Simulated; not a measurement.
# CaSnB2O6, r2SCAN: a self-consistent calculation at fixed positions

Program: an electronic-structure code (development build), plane waves with its own PAW datasets. The cell matches entry 9009324 of the Crystallography Open Database, at 1.032 times its volume per atom.

## Input

Lengths are in Å, energies in eV and positions fractional. Keys for the starting density, mixing and convergence are left out.

```yaml
crystal:
  lattice:
    - [2.454871, 4.251961, 0.0]
    - [-2.454871, 4.251961, 0.0]
    - [-2.454871, 1.417317, 5.41709]
  atoms:
    - { symbol: Ca, position: [0.0, 0.0, 0.0] }
    - { symbol: Sn, position: [0.5, 0.0, 0.5] }
    - { symbol: B, position: [0.2395, 0.521, 0.7185] }
    - { symbol: B, position: [0.7605, 0.479, 0.2815] }
    - { symbol: O, position: [0.508, 0.219, 0.7251] }
    - { symbol: O, position: [0.273, 0.7829, 0.7251] }
    - { symbol: O, position: [0.9441, 0.5479, 0.7251] }
    - { symbol: O, position: [0.492, 0.781, 0.2749] }
    - { symbol: O, position: [0.727, 0.2171, 0.2749] }
    - { symbol: O, position: [0.0559, 0.4521, 0.2749] }
kpoints:
  mp_grid: { grid: [5, 5, 4], shift: [0.0, 0.5, 0.0] }
magnetization:
  spin_polarized: false
scf:
  occupations: { method: methfessel_paxton, width: 0.0308 }
  lower_state_search: "off"
hamiltonian:
  pseudopotentials: { kind: paw }
  xc: r2scan
basis:
  ecutwfc: 500
```

## Result

- Free energy: -11595.5853 eV per cell, -1159.5585 eV per atom (its zero depends on the PAW datasets)
- Energy extrapolated to zero smearing: -11595.5853 eV per cell
- Valence electrons: 66
- k-points at the start of the run: 51
- Spin: not polarised

Electrons near each atom are the smooth valence density's integral over a sphere (radii in Å: Ca 1.40, Sn 1.40, B 1.15, O 0.95). The spheres may overlap, only waves up to 11 Å⁻¹ are summed, and the values aren't ionic charges.

| Atom | Electrons |
|---|---|
| Ca 1 | 8.45 |
| Sn 2 | 12.57 |
| B 3 | 5.12 |
| B 4 | 5.12 |
| O 5 | 5.92 |
| O 6 | 5.92 |
| O 7 | 5.92 |
| O 8 | 5.92 |
| O 9 | 5.92 |
| O 10 | 5.92 |

Long-wave Fourier components of the smooth valence density, as its integral over the cell times exp(-iG·r), in electrons:

| h k l | d, Å | Re | Im |
|---|---|---|---|
| 0 0 1 | 5.417 | -9.38 | 0.00 |
| 1 1 0 | 4.114 | -4.82 | 0.00 |
| 0 1 1 | 4.114 | -4.82 | 0.00 |
| 1 0 0 | 4.114 | -4.82 | 0.00 |
| 0 1 0 | 3.767 | 7.30 | 0.00 |
| 1 0 -1 | 3.767 | 7.30 | 0.00 |
| 1 1 1 | 3.767 | 7.30 | 0.00 |
| 0 1 2 | 2.937 | 21.0 | 0.00 |
| 1 0 1 | 2.937 | 21.0 | 0.00 |
| 1 1 -1 | 2.937 | 21.0 | 0.00 |
| 0 0 2 | 2.708 | -13.6 | 0.00 |
| 0 1 -1 | 2.582 | 1.50 | 0.00 |
| 1 1 2 | 2.582 | 1.50 | 0.00 |
| 1 0 -2 | 2.582 | 1.50 | 0.00 |

This state isn't known to be the ground state.
